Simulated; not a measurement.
# Pt6Bi2Ag2, r2SCAN: a self-consistent calculation at fixed positions

Program: an electronic-structure code (development build), plane waves with its own PAW datasets. The cell is a known structure type with other elements put in, at an estimated volume. It was generated, and needn't be a real material.

## Input

Lengths are in Å, energies in eV and positions fractional. Keys for the starting density, mixing and convergence are left out.

```yaml
crystal:
  lattice:
    - [6.14084, 0.0, 0.0]
    - [-3.07042, 5.318125, 0.0]
    - [0.0, -3.545413, 5.848734]
  atoms:
    - { symbol: Pt, position: [0.5375, 0.479, 0.7815] }
    - { symbol: Pt, position: [0.3025, 0.84, 0.7815] }
    - { symbol: Pt, position: [0.9415, 0.244, 0.7815] }
    - { symbol: Pt, position: [0.4625, 0.521, 0.2185] }
    - { symbol: Pt, position: [0.6975, 0.16, 0.2185] }
    - { symbol: Pt, position: [0.0585, 0.756, 0.2185] }
    - { symbol: Bi, position: [0.3404, 0.6808, 0.0212] }
    - { symbol: Bi, position: [0.6596, 0.3192, 0.9788] }
    - { symbol: Ag, position: [0.1312, 0.2624, 0.3936] }
    - { symbol: Ag, position: [0.8688, 0.7376, 0.6064] }
kpoints:
  mp_grid: { grid: [4, 4, 3], shift: [0.0, 0.5, 0.0] }
magnetization:
  spin_polarized: false
scf:
  occupations: { method: fermi_dirac, width: 0.0129 }
  lower_state_search: "off"
hamiltonian:
  pseudopotentials: { kind: paw }
  xc: r2scan
basis:
  ecutwfc: 500
```

## Result

- Free energy: -115233.1035 eV per cell, -11523.3103 eV per atom (its zero depends on the PAW datasets)
- Energy extrapolated to zero smearing: -115233.1022 eV per cell
- Valence electrons: 176
- k-points at the start of the run: 24
- Spin: not polarised

Electrons near each atom are the smooth valence density's integral over a sphere (radii in Å: Pt 1.40, Bi 1.40, Ag 1.40). The spheres may overlap, only waves up to 11 Å⁻¹ are summed, and the values aren't ionic charges.

| Atom | Electrons |
|---|---|
| Pt 1 | 17.47 |
| Pt 2 | 17.47 |
| Pt 3 | 17.47 |
| Pt 4 | 17.47 |
| Pt 5 | 17.47 |
| Pt 6 | 17.47 |
| Bi 7 | 14.48 |
| Bi 8 | 14.48 |
| Ag 9 | 18.21 |
| Ag 10 | 18.21 |

Long-wave Fourier components of the smooth valence density, as its integral over the cell times exp(-iG·r), in electrons:

| h k l | d, Å | Re | Im |
|---|---|---|---|
| 0 0 1 | 5.849 | 16.4 | 0.00 |
| 0 1 -1 | 5.090 | -1.25 | 0.00 |
| 1 0 0 | 5.090 | -1.26 | 0.00 |
| 1 -1 0 | 5.090 | -1.26 | 0.00 |
| 0 1 0 | 4.548 | -23.5 | 0.00 |
| 1 0 -1 | 4.548 | -23.6 | 0.00 |
| 1 -1 1 | 4.548 | -23.6 | 0.00 |
| 0 1 -2 | 3.384 | -31.7 | 0.00 |
| 1 0 1 | 3.384 | -31.7 | 0.00 |
| 1 -1 -1 | 3.384 | -31.7 | 0.00 |
| 1 1 -1 | 3.070 | 11.2 | 0.00 |
| 1 -2 1 | 3.070 | 11.2 | 0.00 |
| 2 -1 0 | 3.070 | 11.2 | 0.00 |
| 1 0 -2 | 2.929 | -14.1 | 0.00 |

This state isn't known to be the ground state.
